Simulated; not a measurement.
# Co2In2, BLYP: a self-consistent calculation at fixed positions

Program: an electronic-structure code (development build), plane waves with its own PAW datasets. The cell is a known structure type with other elements put in, then strained and with its atoms displaced. It was generated, and needn't be a real material.

## Input

Lengths are in Å, energies in eV and positions fractional. Keys for the starting density, mixing and convergence are left out.

```yaml
crystal:
  lattice:
    - [4.327501, -0.017847, 0.042561]
    - [-0.017847, 4.264689, 0.025776]
    - [0.040814, 0.024718, 4.143607]
  atoms:
    - { symbol: Co, position: [0.991483, 0.495484, 0.485104] }
    - { symbol: Co, position: [0.507008, 0.988768, 0.516454] }
    - { symbol: In, position: [0.000438, 0.963182, 0.033108] }
    - { symbol: In, position: [0.464233, 0.477852, 0.004867] }
kpoints:
  mp_grid: { grid: [4, 4, 4], shift: [0.0, 0.5, 0.5] }
magnetization:
  spin_polarized: false
scf:
  occupations: { method: cold, width: 0.0524 }
  lower_state_search: "off"
hamiltonian:
  pseudopotentials: { kind: paw }
  xc: blyp
basis:
  ecutwfc: 420
```

## Result

- Free energy: -21494.0346 eV per cell, -5373.5086 eV per atom (its zero depends on the PAW datasets)
- Energy extrapolated to zero smearing: -21494.0341 eV per cell
- Valence electrons: 60
- k-points at the start of the run: 32
- Spin: not polarised

Electrons near each atom are the smooth valence density's integral over a sphere (radii in Å: Co 1.39, In 1.40). The spheres may overlap, only waves up to 11 Å⁻¹ are summed, and the values aren't ionic charges.

| Atom | Electrons |
|---|---|
| Co 1 | 16.26 |
| Co 2 | 16.23 |
| In 3 | 11.49 |
| In 4 | 11.48 |

Long-wave Fourier components of the smooth valence density, as its integral over the cell times exp(-iG·r), in electrons:

| h k l | d, Å | Re | Im |
|---|---|---|---|
| 1 0 0 | 4.327 | 0.24 | -0.77 |
| 0 1 0 | 4.264 | -0.20 | 1.49 |
| 0 0 1 | 4.143 | -9.91 | -2.13 |
| 1 -1 0 | 3.050 | -10.3 | 0.01 |
| 1 1 0 | 3.024 | -10.8 | 3.10 |
| 1 0 1 | 3.022 | -0.03 | -6.82 |
| 0 1 1 | 2.990 | -0.04 | 1.33 |
| 1 0 -1 | 2.963 | 0.07 | 0.92 |
| 0 1 -1 | 2.954 | -0.44 | -1.11 |
| 1 1 1 | 2.469 | 34.3 | 3.27 |
| 1 -1 1 | 2.462 | 33.9 | -3.39 |
| 1 -1 -1 | 2.450 | 34.6 | -0.35 |
| 1 1 -1 | 2.417 | 33.1 | 6.16 |
| 2 0 0 | 2.163 | 30.4 | 2.45 |

This state isn't known to be the ground state.
